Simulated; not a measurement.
# NbSn2, a composed functional: a self-consistent calculation at fixed positions

Program: an electronic-structure code (development build), plane waves with its own PAW datasets. The cell is a known structure type with other elements put in, at an estimated volume. It was generated, and needn't be a real material.

## Input

Lengths are in Å, energies in eV and positions fractional. Keys for the starting density, mixing and convergence are left out.

```yaml
crystal:
  lattice:
    - [0.0, 3.2065679, 3.2065679]
    - [3.2065679, 0.0, 3.2065679]
    - [3.2065679, 3.2065679, 0.0]
  atoms:
    - { symbol: Nb, position: [0.0, 0.0, 0.0] }
    - { symbol: Sn, position: [0.25, 0.25, 0.25] }
    - { symbol: Sn, position: [0.75, 0.75, 0.75] }
kpoints:
  mp_grid: { grid: [5, 5, 5], shift: [0.0, 0.0, 0.0] }
magnetization:
  spin_polarized: false
scf:
  occupations: { method: methfessel_paxton, width: 0.1798 }
  lower_state_search: "off"
hamiltonian:
  pseudopotentials: { kind: paw }
  xc: { exchange: rpbe, correlation: pbe }
basis:
  ecutwfc: 420
```

## Result

- Free energy: -16622.7395 eV per cell, -5540.9132 eV per atom (its zero depends on the PAW datasets)
- Energy extrapolated to zero smearing: -16622.7369 eV per cell
- Valence electrons: 41
- k-points at the start of the run: 10
- Spin: not polarised

Electrons near each atom are the smooth valence density's integral over a sphere (radii in Å: Nb 1.40, Sn 1.40). The spheres may overlap, only waves up to 11 Å⁻¹ are summed, and the values aren't ionic charges.

| Atom | Electrons |
|---|---|
| Nb 1 | 11.64 |
| Sn 2 | 12.48 |
| Sn 3 | 12.48 |

Long-wave Fourier components of the smooth valence density, as its integral over the cell times exp(-iG·r), in electrons:

| h k l | d, Å | Re | Im |
|---|---|---|---|
| 0 0 1 | 3.703 | 8.36 | 0.00 |
| 0 1 0 | 3.703 | 8.36 | 0.00 |
| 1 0 0 | 3.703 | 8.36 | 0.00 |
| 1 1 1 | 3.703 | 8.36 | 0.00 |
| 0 1 1 | 3.207 | -9.91 | 0.00 |
| 1 0 1 | 3.207 | -9.91 | 0.00 |
| 1 1 0 | 3.207 | -9.91 | 0.00 |
| 0 1 -1 | 2.267 | 16.9 | 0.00 |
| 1 0 -1 | 2.267 | 16.9 | 0.00 |
| 1 1 2 | 2.267 | 16.9 | 0.00 |
| 1 2 1 | 2.267 | 16.9 | 0.00 |
| 1 -1 0 | 2.267 | 16.9 | 0.00 |
| 2 1 1 | 2.267 | 16.9 | 0.00 |
| 1 1 -1 | 1.934 | 3.43 | 0.00 |

This state isn't known to be the ground state.
